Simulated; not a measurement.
# S4Tl2Mg2ZnNi, PBEsol: a self-consistent calculation at fixed positions

Program: an electronic-structure code (development build), plane waves with its own PAW datasets. The cell is a stack of two films. It was generated, and needn't be a real material.

## Input

Lengths are in Å, energies in eV and positions fractional. Keys for the starting density, mixing and convergence are left out.

```yaml
crystal:
  lattice:
    - [3.760344, 0.011085, 0.012797]
    - [1.870571, -3.220158, -0.000445]
    - [0.061332, 0.03787, 18.06376]
  atoms:
    - { symbol: S, position: [0.128864, 0.952899, 0.707532] }
    - { symbol: S, position: [0.818155, 0.594068, 0.326215] }
    - { symbol: S, position: [0.124933, 0.922115, 0.179751] }
    - { symbol: S, position: [0.816054, 0.59759, 0.561852] }
    - { symbol: Tl, position: [0.154747, 0.92475, 0.442889] }
    - { symbol: Tl, position: [0.823943, 0.591299, 0.057311] }
    - { symbol: Mg, position: [0.456419, 0.268153, 0.251665] }
    - { symbol: Mg, position: [0.465676, 0.281501, 0.640813] }
    - { symbol: Zn, position: [0.615164, 0.227698, 0.906142] }
    - { symbol: Ni, position: [0.30731, 0.882611, 0.860515] }
kpoints:
  mp_grid: { grid: [6, 6, 1], shift: [0.0, 0.5, 0.5] }
magnetization:
  spin_polarized: false
scf:
  occupations: { method: fermi_dirac }
  lower_state_search: "off"
hamiltonian:
  pseudopotentials: { kind: paw }
  xc: pbesol
basis:
  ecutwfc: 420
```

## Result

- Free energy: -39043.8672 eV per cell, -3904.3867 eV per atom (its zero depends on the PAW datasets)
- Energy extrapolated to zero smearing: -39043.7499 eV per cell
- Valence electrons: 100
- k-points at the start of the run: 18
- Spin: not polarised

Electrons near each atom are the smooth valence density's integral over a sphere (radii in Å: S 1.32, Tl 1.40, Mg 1.40, Zn 1.40, Ni 1.38). The spheres may overlap, only waves up to 11 Å⁻¹ are summed, and the values aren't ionic charges.

| Atom | Electrons |
|---|---|
| S 1 | 5.21 |
| S 2 | 5.28 |
| S 3 | 5.29 |
| S 4 | 5.21 |
| Tl 5 | 11.14 |
| Tl 6 | 11.15 |
| Mg 7 | 9.15 |
| Mg 8 | 9.18 |
| Zn 9 | 11.30 |
| Ni 10 | 17.35 |

Long-wave Fourier components of the smooth valence density, as its integral over the cell times exp(-iG·r), in electrons:

| h k l | d, Å | Re | Im |
|---|---|---|---|
| 0 0 1 | 18.063 | 7.71 | 6.49 |
| 0 0 2 | 9.032 | 0.30 | 12.1 |
| 0 0 3 | 6.021 | -6.83 | 15.7 |
| 0 0 4 | 4.516 | -18.8 | 4.07 |
| 0 0 5 | 3.613 | -13.9 | -34.2 |
| 1 0 0 | 3.257 | -11.5 | -9.25 |
| 1 1 0 | 3.240 | 9.17 | -4.06 |
| 0 1 0 | 3.226 | 10.2 | -0.55 |
| 1 0 1 | 3.210 | 1.68 | -3.86 |
| 1 0 -1 | 3.201 | -13.8 | 14.4 |
| 1 1 1 | 3.192 | 4.09 | 3.67 |
| 1 1 -1 | 3.187 | -5.39 | -13.8 |
| 0 1 -1 | 3.178 | 0.63 | -7.57 |
| 0 1 1 | 3.173 | -0.02 | 11.9 |

This state isn't known to be the ground state.
